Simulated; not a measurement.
# Ni4Si2O8, PBE: a self-consistent calculation at fixed positions

Program: an electronic-structure code (development build), plane waves with its own PAW datasets. The cell matches entry 9005830 of the Crystallography Open Database, at 1.010 times its volume per atom.

## Input

Lengths are in Å, energies in eV and positions fractional. Keys for the starting density, mixing and convergence are left out.

```yaml
crystal:
  lattice:
    - [0.0, 4.05694464, 4.05694464]
    - [4.05694464, 0.0, 4.05694464]
    - [4.05694464, 4.05694464, 0.0]
  atoms:
    - { symbol: Ni, position: [0.625, 0.625, 0.625] }
    - { symbol: Ni, position: [0.125, 0.625, 0.625] }
    - { symbol: Ni, position: [0.625, 0.625, 0.125] }
    - { symbol: Ni, position: [0.625, 0.125, 0.625] }
    - { symbol: Si, position: [0.0, 0.0, 0.0] }
    - { symbol: Si, position: [0.25, 0.25, 0.25] }
    - { symbol: O, position: [0.3678, 0.3678, 0.3678] }
    - { symbol: O, position: [0.3534, 0.8822, 0.8822] }
    - { symbol: O, position: [0.3678, 0.3678, 0.8966] }
    - { symbol: O, position: [0.8822, 0.3534, 0.8822] }
    - { symbol: O, position: [0.8966, 0.3678, 0.3678] }
    - { symbol: O, position: [0.8822, 0.8822, 0.8822] }
    - { symbol: O, position: [0.3678, 0.8966, 0.3678] }
    - { symbol: O, position: [0.8822, 0.8822, 0.3534] }
kpoints:
  mp_grid: { grid: [4, 4, 4], shift: [0.0, 0.0, 0.0] }
magnetization:
  spin_polarized: true
scf:
  occupations: { method: fermi_dirac, width: 0.013 }
hamiltonian:
  pseudopotentials: { kind: paw }
  xc: pbe
basis:
  ecutwfc: 420
```

## Result

- Free energy: -29171.1421 eV per cell, -2083.6530 eV per atom (its zero depends on the PAW datasets)
- Energy extrapolated to zero smearing: -29171.1421 eV per cell
- Valence electrons: 128
- k-points at the start of the run: 36 (the crystal's symmetry wasn't imposed)
- Spin: collinear
- Total spin moment of the cell: about 8.0 μB

Electrons near each atom are the smooth valence density's integral over a sphere (radii in Å: Ni 1.38, Si 1.40, O 0.95). The spheres may overlap, only waves up to 11 Å⁻¹ are summed, and the values aren't ionic charges. The spin moments are the program's own, from other spheres that don't overlap.

| Atom | Electrons | Spin moment, μB |
|---|---|---|
| Ni 1 | 17.53 | 1.57 |
| Ni 2 | 17.53 | 1.57 |
| Ni 3 | 17.53 | 1.57 |
| Ni 4 | 17.53 | 1.57 |
| Si 5 | 6.71 | 0.01 |
| Si 6 | 6.71 | 0.01 |
| O 7 | 5.84 | 0.16 |
| O 8 | 5.84 | 0.16 |
| O 9 | 5.84 | 0.16 |
| O 10 | 5.84 | 0.16 |
| O 11 | 5.84 | 0.16 |
| O 12 | 5.84 | 0.16 |
| O 13 | 5.84 | 0.16 |
| O 14 | 5.84 | 0.16 |

Long-wave Fourier components of the smooth valence density, as its integral over the cell times exp(-iG·r), in electrons:

| h k l | d, Å | Re | Im |
|---|---|---|---|
| 0 0 1 | 4.685 | -18.0 | 18.0 |
| 0 1 0 | 4.685 | -18.0 | 18.0 |
| 1 0 0 | 4.685 | -18.0 | 18.0 |
| 1 1 1 | 4.685 | -18.0 | -18.0 |
| 0 1 -1 | 2.869 | 1.82 | 0.00 |
| 1 0 -1 | 2.869 | 1.82 | 0.00 |
| 1 1 2 | 2.869 | 1.82 | 0.00 |
| 1 2 1 | 2.869 | 1.82 | 0.00 |
| 1 -1 0 | 2.869 | 1.82 | 0.00 |
| 2 1 1 | 2.869 | 1.82 | 0.00 |
| 0 1 2 | 2.446 | 18.1 | 18.1 |
| 0 2 1 | 2.446 | 18.1 | 18.1 |
| 1 0 2 | 2.446 | 18.1 | 18.1 |
| 1 1 -1 | 2.446 | 18.1 | -18.1 |

This state isn't known to be the ground state.
